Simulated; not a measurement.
# Bi2K2F12, PBE: a self-consistent calculation at fixed positions

Program: an electronic-structure code (development build), plane waves with its own PAW datasets. The cell is a slab in vacuum. It was generated, and needn't be a real material.

## Input

Lengths are in Å, energies in eV and positions fractional. Keys for the starting density, mixing and convergence are left out.

```yaml
crystal:
  lattice:
    - [10.077223, 0.0, 0.0]
    - [-0.165023, -5.175773, 0.0]
    - [0.0, 0.0, 20.31564869]
  atoms:
    - { symbol: Bi, position: [0.237731, 0.974959, 0.4253552] }
    - { symbol: Bi, position: [0.743248, 0.951794, 0.41637727] }
    - { symbol: K, position: [0.981026, 0.477208, 0.55589253] }
    - { symbol: K, position: [0.48768, 0.410054, 0.54489618] }
    - { symbol: F, position: [0.265051, 0.632669, 0.50044763] }
    - { symbol: F, position: [0.745742, 0.676861, 0.60118732] }
    - { symbol: F, position: [0.261627, 0.267079, 0.61797264] }
    - { symbol: F, position: [0.727563, 0.2504, 0.48300557] }
    - { symbol: F, position: [0.076606, 0.055817, 0.50495334] }
    - { symbol: F, position: [0.886993, 0.721748, 0.45871672] }
    - { symbol: F, position: [0.112075, 0.837778, 0.6228492] }
    - { symbol: F, position: [0.882219, 0.328117, 0.39024644] }
    - { symbol: F, position: [0.649724, 0.072345, 0.60845641] }
    - { symbol: F, position: [0.369183, 0.757161, 0.3771508] }
    - { symbol: F, position: [0.602473, 0.799005, 0.49347669] }
    - { symbol: F, position: [0.382934, 0.254949, 0.45243193] }
kpoints:
  mp_grid: { grid: [2, 4, 1], shift: [0.5, 0.0, 0.0] }
magnetization:
  spin_polarized: false
scf:
  occupations: { method: fermi_dirac }
hamiltonian:
  pseudopotentials: { kind: paw }
  xc: pbe
basis:
  ecutwfc: 420
```

## Result

- Free energy: -37559.8272 eV per cell, -2347.4892 eV per atom (its zero depends on the PAW datasets)
- Energy extrapolated to zero smearing: -37559.3843 eV per cell
- Valence electrons: 132
- k-points at the start of the run: 4
- Spin: not polarised

Electrons near each atom are the smooth valence density's integral over a sphere (radii in Å: Bi 1.40, K 1.40, F 0.96). The spheres may overlap, only waves up to 11 Å⁻¹ are summed, and the values aren't ionic charges.

| Atom | Electrons |
|---|---|
| Bi 1 | 12.65 |
| Bi 2 | 12.65 |
| K 3 | 7.81 |
| K 4 | 7.87 |
| F 5 | 6.56 |
| F 6 | 6.37 |
| F 7 | 6.37 |
| F 8 | 6.64 |
| F 9 | 6.56 |
| F 10 | 6.65 |
| F 11 | 6.36 |
| F 12 | 6.55 |
| F 13 | 6.35 |
| F 14 | 6.68 |
| F 15 | 6.60 |
| F 16 | 6.67 |

Long-wave Fourier components of the smooth valence density, as its integral over the cell times exp(-iG·r), in electrons:

| h k l | d, Å | Re | Im |
|---|---|---|---|
| 0 0 1 | 20.316 | -115 | -4.08 |
| 0 0 2 | 10.158 | 73.3 | 8.59 |
| 1 0 0 | 10.072 | 0.41 | 1.84 |
| 1 0 1 | 9.024 | 0.92 | -0.60 |
| 1 0 -1 | 9.024 | -0.96 | -4.03 |
| 1 0 2 | 7.152 | -1.98 | 0.88 |
| 1 0 -2 | 7.152 | 0.06 | 5.09 |
| 0 0 3 | 6.772 | -24.9 | -13.3 |
| 1 0 3 | 5.620 | 2.17 | -1.38 |
| 1 0 -3 | 5.620 | 1.91 | -3.28 |
| 0 1 0 | 5.176 | 14.2 | 5.41 |
| 0 0 4 | 5.079 | -10.3 | 17.0 |
| 2 0 0 | 5.036 | -27.6 | 2.00 |
| 0 1 1 | 5.016 | -8.34 | -12.3 |

This state isn't known to be the ground state.
